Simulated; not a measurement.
# S2CrCu, r2SCAN: a self-consistent calculation at fixed positions

Program: an electronic-structure code (development build), plane waves with its own PAW datasets. The cell matches entry 1537383 of the Crystallography Open Database, at 0.997 times its volume per atom.

## Input

Lengths are in Å, energies in eV and positions fractional. Keys for the starting density, mixing and convergence are left out.

```yaml
crystal:
  lattice:
    - [1.74421, 3.02106, 0.0]
    - [-1.74421, 3.02106, 0.0]
    - [-1.74421, 1.007017, 6.283552]
  atoms:
    - { symbol: S, position: [0.26, 0.48, 0.78] }
    - { symbol: Cr, position: [0.86, 0.28, 0.58] }
    - { symbol: S, position: [0.13, 0.74, 0.39] }
    - { symbol: Cu, position: [0.0, 0.0, 0.0] }
kpoints:
  mp_grid: { grid: [6, 6, 3], shift: [0.0, 0.5, 0.0] }
magnetization:
  spin_polarized: false
scf:
  occupations: { method: fermi_dirac }
  lower_state_search: "off"
hamiltonian:
  pseudopotentials: { kind: paw }
  xc: r2scan
basis:
  ecutwfc: 500
```

## Result

- Free energy: -11826.1908 eV per cell, -2956.5477 eV per atom (its zero depends on the PAW datasets)
- Energy extrapolated to zero smearing: -11826.1463 eV per cell
- Valence electrons: 45
- k-points at the start of the run: 33
- Spin: not polarised

Electrons near each atom are the smooth valence density's integral over a sphere (radii in Å: S 1.32, Cr 1.40, Cu 1.40). The spheres may overlap, only waves up to 11 Å⁻¹ are summed, and the values aren't ionic charges.

| Atom | Electrons |
|---|---|
| S 1 | 5.63 |
| Cr 2 | 13.76 |
| S 3 | 5.53 |
| Cu 4 | 18.41 |

Long-wave Fourier components of the smooth valence density, as its integral over the cell times exp(-iG·r), in electrons:

| h k l | d, Å | Re | Im |
|---|---|---|---|
| 0 0 1 | 6.284 | 3.80 | 7.70 |
| 0 0 2 | 3.142 | 17.9 | -4.32 |
| 1 0 0 | 2.983 | 22.1 | 2.76 |
| 1 1 0 | 2.983 | 22.1 | -2.76 |
| 0 1 1 | 2.983 | 22.1 | 2.76 |
| 0 1 0 | 2.877 | 10.0 | -6.89 |
| 1 0 -1 | 2.877 | 10.0 | -6.89 |
| 1 1 1 | 2.877 | 10.0 | 6.89 |
| 1 0 1 | 2.543 | 5.67 | -3.26 |
| 1 1 -1 | 2.543 | 5.67 | 3.26 |
| 0 1 2 | 2.543 | 5.68 | -3.26 |
| 0 1 -1 | 2.357 | 9.11 | 7.55 |
| 1 1 2 | 2.357 | 9.11 | -7.55 |
| 1 0 -2 | 2.357 | 9.11 | 7.55 |

This state isn't known to be the ground state.
